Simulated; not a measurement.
# Tm2Cs2Se6Ni2, a composed functional: a self-consistent calculation at fixed positions

Program: an electronic-structure code (development build), plane waves with its own PAW datasets. The cell is a known structure type with other elements put in, then strained and with its atoms displaced. It was generated, and needn't be a real material.

## Input

Lengths are in Å, energies in eV and positions fractional. Keys for the starting density, mixing and convergence are left out.

```yaml
crystal:
  lattice:
    - [4.018127, -0.051686, 0.001612]
    - [2.108713, -7.703079, 0.011309]
    - [-0.004249, 0.01436, -10.491751]
  atoms:
    - { symbol: Tm, position: [0.072656, 0.016424, 0.987929] }
    - { symbol: Tm, position: [0.029844, 0.015555, 0.498754] }
    - { symbol: Cs, position: [0.76359, 0.509895, 0.718334] }
    - { symbol: Cs, position: [0.200036, 0.479821, 0.273874] }
    - { symbol: Se, position: [0.345875, 0.251008, 0.933445] }
    - { symbol: Se, position: [0.68929, 0.786066, 0.434724] }
    - { symbol: Se, position: [0.55203, 0.769955, 0.042073] }
    - { symbol: Se, position: [0.506465, 0.244619, 0.549813] }
    - { symbol: Se, position: [0.960366, 0.855587, 0.763681] }
    - { symbol: Se, position: [0.940048, 0.114976, 0.272487] }
    - { symbol: Ni, position: [0.438791, 0.101973, 0.761602] }
    - { symbol: Ni, position: [0.611737, 0.895501, 0.264863] }
kpoints:
  mp_grid: { grid: [5, 3, 2], shift: [0.0, 0.5, 0.0] }
magnetization:
  spin_polarized: false
scf:
  occupations: { method: cold, width: 0.0323 }
  lower_state_search: "off"
hamiltonian:
  pseudopotentials: { kind: paw }
  xc: { exchange: { b88: 0.53, slater: 0.47 }, correlation: pbe }
basis:
  ecutwfc: 420
```

## Result

- Free energy: -80823.1121 eV per cell, -6735.2593 eV per atom (its zero depends on the PAW datasets)
- Energy extrapolated to zero smearing: -80823.1154 eV per cell
- Valence electrons: 196
- k-points at the start of the run: 16
- Spin: not polarised

Electrons near each atom are the smooth valence density's integral over a sphere (radii in Å: Tm 1.40, Cs 1.40, Se 1.40, Ni 1.38). The spheres may overlap, only waves up to 11 Å⁻¹ are summed, and the values aren't ionic charges.

| Atom | Electrons |
|---|---|
| Tm 1 | 21.11 |
| Tm 2 | 21.15 |
| Cs 3 | 6.73 |
| Cs 4 | 6.69 |
| Se 5 | 15.26 |
| Se 6 | 15.51 |
| Se 7 | 15.02 |
| Se 8 | 15.13 |
| Se 9 | 14.94 |
| Se 10 | 15.05 |
| Ni 11 | 17.63 |
| Ni 12 | 17.90 |

Long-wave Fourier components of the smooth valence density, as its integral over the cell times exp(-iG·r), in electrons:

| h k l | d, Å | Re | Im |
|---|---|---|---|
| 0 0 1 | 10.492 | -3.88 | 2.42 |
| 0 1 0 | 7.675 | 81.2 | -3.12 |
| 0 1 -1 | 6.203 | -18.5 | 4.07 |
| 0 1 1 | 6.187 | 17.3 | 0.15 |
| 0 0 2 | 5.246 | 11.2 | 19.8 |
| 0 1 -2 | 4.336 | 8.18 | -17.7 |
| 0 1 2 | 4.325 | 8.51 | 8.04 |
| 1 1 0 | 3.911 | -11.1 | 3.32 |
| 1 0 0 | 3.862 | -2.43 | 6.55 |
| 0 2 0 | 3.838 | 1.77 | 1.18 |
| 1 1 -1 | 3.666 | 14.2 | -14.8 |
| 1 1 1 | 3.663 | -25.8 | -18.2 |
| 1 0 -1 | 3.624 | -22.4 | -19.1 |
| 1 0 1 | 3.624 | 14.4 | -26.0 |

This state isn't known to be the ground state.
